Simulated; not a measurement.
# O8H6Y2SrFe, PBE: a self-consistent calculation at fixed positions

Program: an electronic-structure code (development build), plane waves with its own PAW datasets. The cell is a stack of two films. It was generated, and needn't be a real material.

## Input

Lengths are in Å, energies in eV and positions fractional. Keys for the starting density, mixing and convergence are left out.

```yaml
crystal:
  lattice:
    - [3.781594, 0.020806, -0.092807]
    - [-0.031899, -5.94497, -0.190418]
    - [-0.204548, 0.27373, 8.643903]
  atoms:
    - { symbol: O, position: [0.756747, 0.554167, 0.639193] }
    - { symbol: O, position: [0.255167, 0.449612, 0.373527] }
    - { symbol: O, position: [0.735674, 0.110621, 0.330522] }
    - { symbol: O, position: [0.24096, 0.85224, 0.522148] }
    - { symbol: O, position: [0.753315, 0.447134, 0.115652] }
    - { symbol: O, position: [0.244445, 0.808718, 0.179424] }
    - { symbol: H, position: [0.747123, 0.398315, 0.65109] }
    - { symbol: H, position: [0.282044, 0.399927, 0.484459] }
    - { symbol: H, position: [0.789998, 0.168763, 0.403237] }
    - { symbol: H, position: [0.251913, 0.002169, 0.513468] }
    - { symbol: H, position: [0.778298, 0.517827, 0.015291] }
    - { symbol: H, position: [0.251654, 0.717817, 0.094039] }
    - { symbol: "Y", position: [0.740839, 0.707719, 0.363578] }
    - { symbol: "Y", position: [0.24789, 0.207352, 0.128625] }
    - { symbol: Sr, position: [0.012948, 0.926905, 0.749076] }
    - { symbol: Fe, position: [0.467572, 0.414622, 0.762337] }
    - { symbol: O, position: [0.503301, 0.707687, 0.915565] }
    - { symbol: O, position: [0.02197, 0.445696, 0.759957] }
kpoints:
  mp_grid: { grid: [5, 3, 2], shift: [0.5, 0.0, 0.5] }
magnetization:
  spin_polarized: false
scf:
  occupations: { method: fermi_dirac }
  lower_state_search: "off"
hamiltonian:
  pseudopotentials: { kind: paw }
  xc: pbe
basis:
  ecutwfc: 420
```

## Result

- Free energy: -20355.5295 eV per cell, -1130.8627 eV per atom (its zero depends on the PAW datasets)
- Energy extrapolated to zero smearing: -20355.4205 eV per cell
- Valence electrons: 102
- k-points at the start of the run: 15
- Spin: not polarised

Electrons near each atom are the smooth valence density's integral over a sphere (radii in Å: O 0.95, H 0.66, Y 1.40, Sr 1.40, Fe 1.40). The spheres may overlap, only waves up to 11 Å⁻¹ are summed, and the values aren't ionic charges.

| Atom | Electrons |
|---|---|
| O 1 | 6.01 |
| O 2 | 5.80 |
| O 3 | 6.09 |
| O 4 | 5.96 |
| O 5 | 5.83 |
| O 6 | 5.91 |
| H 7 | 1.32 |
| H 8 | 0.93 |
| H 9 | 1.99 |
| H 10 | 1.27 |
| H 11 | 0.98 |
| H 12 | 1.30 |
| Y 13 | 8.72 |
| Y 14 | 8.67 |
| Sr 15 | 8.15 |
| Fe 16 | 17.00 |
| O 17 | 5.50 |
| O 18 | 5.77 |

Long-wave Fourier components of the smooth valence density, as its integral over the cell times exp(-iG·r), in electrons:

| h k l | d, Å | Re | Im |
|---|---|---|---|
| 0 0 1 | 8.623 | -4.04 | 4.78 |
| 0 1 0 | 5.936 | -19.5 | 3.46 |
| 0 1 -1 | 5.042 | -2.98 | 7.34 |
| 0 1 1 | 4.749 | -1.26 | -19.2 |
| 0 0 2 | 4.311 | -23.0 | 0.56 |
| 1 0 0 | 3.778 | -7.05 | -3.81 |
| 0 1 -2 | 3.600 | 14.3 | 9.68 |
| 1 0 -1 | 3.524 | -4.44 | 0.36 |
| 1 0 1 | 3.400 | -4.44 | -7.28 |
| 0 1 2 | 3.387 | 4.40 | 9.02 |
| 1 -1 0 | 3.206 | 12.7 | -9.18 |
| 1 1 0 | 3.168 | 9.89 | -4.08 |
| 1 1 -1 | 3.049 | 3.20 | -16.4 |
| 1 -1 -1 | 3.012 | -4.39 | -11.1 |

This state isn't known to be the ground state.
